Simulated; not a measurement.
# O4Gd2Ti, r2SCAN: a self-consistent calculation at fixed positions

Program: an electronic-structure code (development build), plane waves with its own PAW datasets. The cell is a known structure type with other elements put in, at an estimated volume. It was generated, and needn't be a real material.

## Input

Lengths are in Å, energies in eV and positions fractional. Keys for the starting density, mixing and convergence are left out.

```yaml
crystal:
  lattice:
    - [0.0, 3.79396539, 0.0]
    - [3.79396539, 0.0, 0.0]
    - [1.8969822, 1.8969822, -5.88783517]
  atoms:
    - { symbol: O, position: [0.153, 0.153, 0.694] }
    - { symbol: O, position: [0.847, 0.847, 0.306] }
    - { symbol: Gd, position: [0.353, 0.353, 0.294] }
    - { symbol: Gd, position: [0.647, 0.647, 0.706] }
    - { symbol: O, position: [0.0, 0.5, 0.0] }
    - { symbol: O, position: [0.5, 0.0, 0.0] }
    - { symbol: Ti, position: [0.0, 0.0, 0.0] }
kpoints:
  mp_grid: { grid: [5, 5, 3], shift: [0.0, 0.0, 0.0] }
magnetization:
  spin_polarized: false
scf:
  occupations: { method: fermi_dirac }
  lower_state_search: standard
hamiltonian:
  pseudopotentials: { kind: paw }
  xc: r2scan
basis:
  ecutwfc: 500
```

## Result

- Free energy: -23467.8141 eV per cell, -3352.5449 eV per atom (its zero depends on the PAW datasets)
- Energy extrapolated to zero smearing: -23467.7516 eV per cell
- Valence electrons: 72
- k-points at the start of the run: 38 (the crystal's symmetry wasn't imposed)
- Spin: not polarised

Electrons near each atom are the smooth valence density's integral over a sphere (radii in Å: O 0.95, Gd 1.40, Ti 1.40). The spheres may overlap, only waves up to 11 Å⁻¹ are summed, and the values aren't ionic charges.

| Atom | Electrons |
|---|---|
| O 1 | 5.80 |
| O 2 | 5.80 |
| Gd 3 | 15.93 |
| Gd 4 | 15.93 |
| O 5 | 5.88 |
| O 6 | 5.88 |
| Ti 7 | 13.19 |

Long-wave Fourier components of the smooth valence density, as its integral over the cell times exp(-iG·r), in electrons:

| h k l | d, Å | Re | Im |
|---|---|---|---|
| 0 0 1 | 5.888 | 9.34 | 0.00 |
| 0 1 0 | 3.611 | -0.73 | 0.00 |
| 1 0 0 | 3.611 | -0.74 | 0.00 |
| 0 1 1 | 3.611 | -0.73 | 0.00 |
| 1 0 1 | 3.611 | -0.74 | 0.00 |
| 0 0 2 | 2.944 | -8.57 | 0.00 |
| 0 1 -1 | 2.728 | 16.6 | 0.00 |
| 1 0 -1 | 2.728 | 16.6 | 0.00 |
| 0 1 2 | 2.728 | 16.6 | 0.00 |
| 1 0 2 | 2.728 | 16.6 | 0.00 |
| 1 -1 0 | 2.683 | 25.9 | 0.00 |
| 1 1 1 | 2.683 | 25.9 | 0.00 |
| 1 1 0 | 2.441 | -9.22 | 0.00 |
| 1 -1 1 | 2.441 | -9.22 | 0.00 |

This state isn't known to be the ground state.
